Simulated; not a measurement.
# Tb2N2, r2SCAN with spin-orbit coupling: a self-consistent calculation at fixed positions

Program: an electronic-structure code (development build), plane waves with its own PAW datasets. The cell is strained, with displaced atoms. It was generated, and needn't be a real material.

## Input

Lengths are in Å, energies in eV and positions fractional. Keys for the starting density, mixing and convergence are left out.

```yaml
crystal:
  lattice:
    - [-2.318021, 5.000879, 2.49167]
    - [2.450593, 0.039811, 2.54462]
    - [2.490054, 2.586281, 0.000349]
  atoms:
    - { symbol: Tb, position: [0.990059, 0.902453, 0.009615], spin: 6, spin_axis: [-0.38321, 0.82673, 0.41191] }
    - { symbol: Tb, position: [0.501226, 0.592699, 0.88519], spin: 6, spin_axis: [-0.38321, 0.82673, 0.41191] }
    - { symbol: "N", position: [0.255699, 0.796246, 0.537196] }
    - { symbol: "N", position: [0.748713, 0.266859, 0.557834] }
kpoints:
  mp_grid: { grid: [3, 6, 6], shift: [0.5, 0.5, 0.0] }
magnetization:
  noncollinear: true
  spin_orbit: true
scf:
  occupations: { method: gaussian, width: 0.0385 }
hamiltonian:
  pseudopotentials: { kind: paw_fr }
  xc: r2scan
basis:
  ecutwfc: 500
```

## Result

- Free energy: -20650.7795 eV per cell, -5162.6949 eV per atom (its zero depends on the PAW datasets)
- Energy extrapolated to zero smearing: -20650.7795 eV per cell
- Valence electrons: 48
- k-points at the start of the run: 108
- Spin: spinor wavefunctions
- Total spin moment of the cell: about (-4.6, 9.9, 4.9) μB

Electrons near each atom are the smooth valence density's integral over a sphere (radii in Å: Tb 1.40, N 1.02). The spheres may overlap, only waves up to 11 Å⁻¹ are summed, and the values aren't ionic charges. The spin moments are the program's own, under a smooth weight round each atom that overlaps its neighbours', so an atom can show some of a neighbour's spin and they needn't add up to the total.

| Atom | Electrons | Spin moment (x, y, z), μB |
|---|---|---|
| Tb 1 | 17.02 | -2.20, 4.75, 2.37 |
| Tb 2 | 17.00 | -2.20, 4.75, 2.37 |
| N 3 | 4.93 | -0.07, 0.15, 0.07 |
| N 4 | 4.91 | -0.05, 0.10, 0.05 |

Long-wave Fourier components of the smooth valence density, as the integral over the cell of the density times exp(-iG·r), in electrons:

| h k l | d, Å | Re | Im |
|---|---|---|---|
| 1 0 0 | 5.648 | -0.24 | 1.13 |
| 1 0 1 | 3.085 | 2.59 | -7.61 |
| 0 1 0 | 3.048 | 0.46 | 13.0 |
| 0 1 1 | 2.998 | -1.78 | 4.55 |
| 1 1 1 | 2.928 | 14.4 | 11.5 |
| 0 0 1 | 2.926 | 13.2 | 8.87 |
| 1 -1 0 | 2.864 | 12.1 | -1.03 |
| 2 0 0 | 2.824 | 15.2 | 1.40 |
| 2 0 1 | 2.532 | 23.3 | 5.10 |
| 1 1 0 | 2.531 | 22.0 | -0.60 |
| 1 -1 -1 | 2.435 | 23.0 | -3.15 |
| 2 1 1 | 2.327 | -1.57 | 4.44 |
| 1 0 -1 | 2.287 | 2.55 | 7.24 |
| 2 -1 0 | 2.243 | 0.15 | -8.88 |

This state isn't known to be the ground state. An open f shell has many self-consistent states, and a run often ends in a higher one.
